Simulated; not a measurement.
# P2Ir2Ba, r2SCAN: a self-consistent calculation at fixed positions

Program: an electronic-structure code (development build), plane waves with its own PAW datasets. The cell matches entry 1531850 of the Crystallography Open Database, at 1.009 times its volume per atom.

## Input

Lengths are in Å, energies in eV and positions fractional. Keys for the starting density, mixing and convergence are left out.

```yaml
crystal:
  lattice:
    - [-1.9787502, 1.9787502, 6.30432019]
    - [1.9787502, -1.9787502, 6.30432019]
    - [1.9787502, 1.9787502, -6.30432019]
  atoms:
    - { symbol: P, position: [0.3523, 0.3523, 0.0] }
    - { symbol: P, position: [0.6477, 0.6477, 0.0] }
    - { symbol: Ir, position: [0.75, 0.25, 0.5] }
    - { symbol: Ir, position: [0.25, 0.75, 0.5] }
    - { symbol: Ba, position: [0.0, 0.0, 0.0] }
kpoints:
  mp_grid: { grid: [5, 5, 6], shift: [0.5, 0.5, 0.5] }
magnetization:
  spin_polarized: false
scf:
  occupations: { method: fermi_dirac, width: 0.1059 }
  lower_state_search: "off"
hamiltonian:
  pseudopotentials: { kind: paw }
  xc: r2scan
basis:
  ecutwfc: 500
```

## Result

- Free energy: -31385.1712 eV per cell, -6277.0342 eV per atom (its zero depends on the PAW datasets)
- Energy extrapolated to zero smearing: -31385.1300 eV per cell
- Valence electrons: 54
- k-points at the start of the run: 45
- Spin: not polarised

Electrons near each atom are the smooth valence density's integral over a sphere (radii in Å: P 1.39, Ir 1.40, Ba 1.40). The spheres may overlap, only waves up to 11 Å⁻¹ are summed, and the values aren't ionic charges.

| Atom | Electrons |
|---|---|
| P 1 | 5.14 |
| P 2 | 5.14 |
| Ir 3 | 16.35 |
| Ir 4 | 16.35 |
| Ba 5 | 7.39 |

Long-wave Fourier components of the smooth valence density, as its integral over the cell times exp(-iG·r), in electrons:

| h k l | d, Å | Re | Im |
|---|---|---|---|
| 1 1 -1 | 6.304 | -24.6 | 0.00 |
| 0 1 0 | 3.776 | 1.65 | 0.00 |
| 0 1 -1 | 3.776 | 1.65 | 0.00 |
| 1 0 0 | 3.776 | 1.65 | 0.00 |
| 1 0 -1 | 3.776 | 1.65 | 0.00 |
| 2 2 -2 | 3.152 | 21.0 | 0.00 |
| 1 2 -2 | 2.881 | 6.04 | 0.00 |
| 1 2 -1 | 2.881 | 6.04 | 0.00 |
| 2 1 -2 | 2.881 | 6.04 | 0.00 |
| 2 1 -1 | 2.881 | 6.04 | 0.00 |
| 0 0 1 | 2.798 | -12.6 | 0.00 |
| 1 -1 0 | 2.798 | -12.6 | 0.00 |
| 0 2 -1 | 2.558 | 18.5 | 0.00 |
| 1 1 0 | 2.558 | 18.5 | 0.00 |

This state isn't known to be the ground state.
